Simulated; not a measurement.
# Au6Pr2P5, r2SCAN: a self-consistent calculation at fixed positions

Program: an electronic-structure code (development build), plane waves with its own PAW datasets. The cell is a crystal's, with a point defect. It was generated, and needn't be a real material.

## Input

Lengths are in Å, energies in eV and positions fractional. Keys for the starting density, mixing and convergence are left out.

```yaml
crystal:
  lattice:
    - [4.252871, 0.002045, -0.0029]
    - [-2.124665, 3.676375, 0.003891]
    - [-0.014207, 0.013812, 20.783833]
  atoms:
    - { symbol: Au, position: [0.329018, 0.649536, 0.13344] }
    - { symbol: Au, position: [0.662627, 0.345167, 0.625469] }
    - { symbol: Au, position: [0.334516, 0.680392, 0.375319] }
    - { symbol: Au, position: [0.673527, 0.344, 0.872866] }
    - { symbol: Pr, position: [0.00973, 0.993497, 0.001839] }
    - { symbol: Pr, position: [0.0102, 0.017865, 0.502275] }
    - { symbol: P, position: [0.306349, 0.62357, 0.568858] }
    - { symbol: P, position: [0.618683, 0.283941, 0.08242] }
    - { symbol: P, position: [0.349595, 0.692216, 0.929311] }
    - { symbol: P, position: [0.67195, 0.325997, 0.430921] }
    - { symbol: Au, position: [0.353658, 0.643901, 0.744361] }
    - { symbol: Au, position: [0.689605, 0.368703, 0.251589] }
    - { symbol: P, position: [0.323844, 0.638509, 0.247098] }
kpoints:
  mp_grid: { grid: [5, 5, 1], shift: [0.0, 0.5, 0.5] }
magnetization:
  spin_polarized: false
scf:
  occupations: { method: fermi_dirac }
  lower_state_search: standard
hamiltonian:
  pseudopotentials: { kind: paw }
  xc: r2scan
total_charge: -1
basis:
  ecutwfc: 500
```

## Result

- Free energy: -96663.8111 eV per cell, -7435.6778 eV per atom (its zero depends on the PAW datasets)
- Energy extrapolated to zero smearing: -96663.5239 eV per cell
- Valence electrons: 166
- k-points at the start of the run: 13
- Spin: not polarised

Electrons near each atom are the smooth valence density's integral over a sphere (radii in Å: Au 1.40, Pr 1.40, P 1.39). The spheres may overlap, only waves up to 11 Å⁻¹ are summed, and the values aren't ionic charges.

| Atom | Electrons |
|---|---|
| Au 1 | 17.89 |
| Au 2 | 17.69 |
| Au 3 | 17.75 |
| Au 4 | 17.67 |
| Pr 5 | 10.42 |
| Pr 6 | 10.50 |
| P 7 | 4.56 |
| P 8 | 4.49 |
| P 9 | 4.48 |
| P 10 | 4.50 |
| Au 11 | 17.58 |
| Au 12 | 17.95 |
| P 13 | 4.80 |

Long-wave Fourier components of the smooth valence density, as its integral over the cell times exp(-iG·r), in electrons:

| h k l | d, Å | Re | Im |
|---|---|---|---|
| 0 0 1 | 20.784 | -1.87 | -5.62 |
| 0 0 2 | 10.392 | -8.35 | -1.98 |
| 0 0 3 | 6.928 | -1.28 | 5.47 |
| 0 0 4 | 5.196 | -12.9 | 4.11 |
| 0 0 5 | 4.157 | -0.34 | -0.56 |
| 1 0 0 | 3.683 | -32.6 | -1.85 |
| 1 -1 0 | 3.680 | -27.0 | 2.13 |
| 0 1 0 | 3.677 | -38.6 | 2.25 |
| 1 0 -1 | 3.627 | 9.40 | 2.11 |
| 1 0 1 | 3.626 | -8.65 | -1.01 |
| 1 -1 -1 | 3.625 | -6.32 | -5.66 |
| 1 -1 1 | 3.623 | 8.20 | 3.85 |
| 0 1 1 | 3.622 | 10.8 | 1.10 |
| 0 1 -1 | 3.620 | -9.44 | -1.23 |

This state isn't known to be the ground state.
